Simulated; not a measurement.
# Zn2La2Se2O2, r2SCAN: a self-consistent calculation at fixed positions

Program: an electronic-structure code (development build), plane waves with its own PAW datasets. The cell is a known structure type with other elements put in, then strained and with its atoms displaced. It was generated, and needn't be a real material.

## Input

Lengths are in Å, energies in eV and positions fractional. Keys for the starting density, mixing and convergence are left out.

```yaml
crystal:
  lattice:
    - [4.29024, 0.06474, 0.037152]
    - [0.06474, 4.168666, -0.076805]
    - [0.080363, -0.166135, 9.111664]
  atoms:
    - { symbol: Zn, position: [0.257734, 0.763672, 0.497627] }
    - { symbol: Zn, position: [0.753585, 0.264287, 0.50277] }
    - { symbol: La, position: [0.258001, 0.2388, 0.140532] }
    - { symbol: La, position: [0.775079, 0.752983, 0.858023] }
    - { symbol: Se, position: [0.249744, 0.231746, 0.679639] }
    - { symbol: Se, position: [0.758752, 0.752161, 0.334377] }
    - { symbol: O, position: [0.272349, 0.752504, 0.997994] }
    - { symbol: O, position: [0.751313, 0.250525, 0.9966] }
kpoints:
  mp_grid: { grid: [4, 4, 2], shift: [0.0, 0.0, 0.5] }
magnetization:
  spin_polarized: false
scf:
  occupations: { method: gaussian, width: 0.0244 }
  lower_state_search: "off"
hamiltonian:
  pseudopotentials: { kind: paw }
  xc: r2scan
total_charge: -1
basis:
  ecutwfc: 500
```

## Result

- Free energy: -31272.8225 eV per cell, -3909.1028 eV per atom (its zero depends on the PAW datasets)
- Energy extrapolated to zero smearing: -31272.8214 eV per cell
- Valence electrons: 91
- k-points at the start of the run: 16
- Spin: not polarised

Electrons near each atom are the smooth valence density's integral over a sphere (radii in Å: Zn 1.40, La 1.40, Se 1.40, O 0.95). The spheres may overlap, only waves up to 11 Å⁻¹ are summed, and the values aren't ionic charges.

| Atom | Electrons |
|---|---|
| Zn 1 | 11.31 |
| Zn 2 | 11.29 |
| La 3 | 8.20 |
| La 4 | 8.21 |
| Se 5 | 15.18 |
| Se 6 | 15.22 |
| O 7 | 5.70 |
| O 8 | 5.70 |

Long-wave Fourier components of the smooth valence density, as its integral over the cell times exp(-iG·r), in electrons:

| h k l | d, Å | Re | Im |
|---|---|---|---|
| 0 0 1 | 9.106 | -13.2 | 0.93 |
| 0 0 2 | 4.553 | 13.3 | 1.63 |
| 1 0 0 | 4.288 | 0.46 | -0.05 |
| 0 1 0 | 4.165 | 2.21 | 0.08 |
| 1 0 1 | 3.907 | 12.7 | -0.64 |
| 1 0 -1 | 3.852 | -13.4 | -1.33 |
| 0 1 -1 | 3.842 | -13.8 | -1.92 |
| 0 1 1 | 3.736 | 13.5 | -0.12 |
| 1 0 2 | 3.151 | -27.8 | 3.01 |
| 0 1 -2 | 3.131 | 26.2 | 2.52 |
| 1 0 -2 | 3.093 | 24.7 | 0.27 |
| 0 0 3 | 3.035 | 6.72 | -2.45 |
| 1 1 0 | 3.035 | -3.90 | -2.75 |
| 0 1 2 | 3.018 | -27.4 | 0.50 |

This state isn't known to be the ground state.
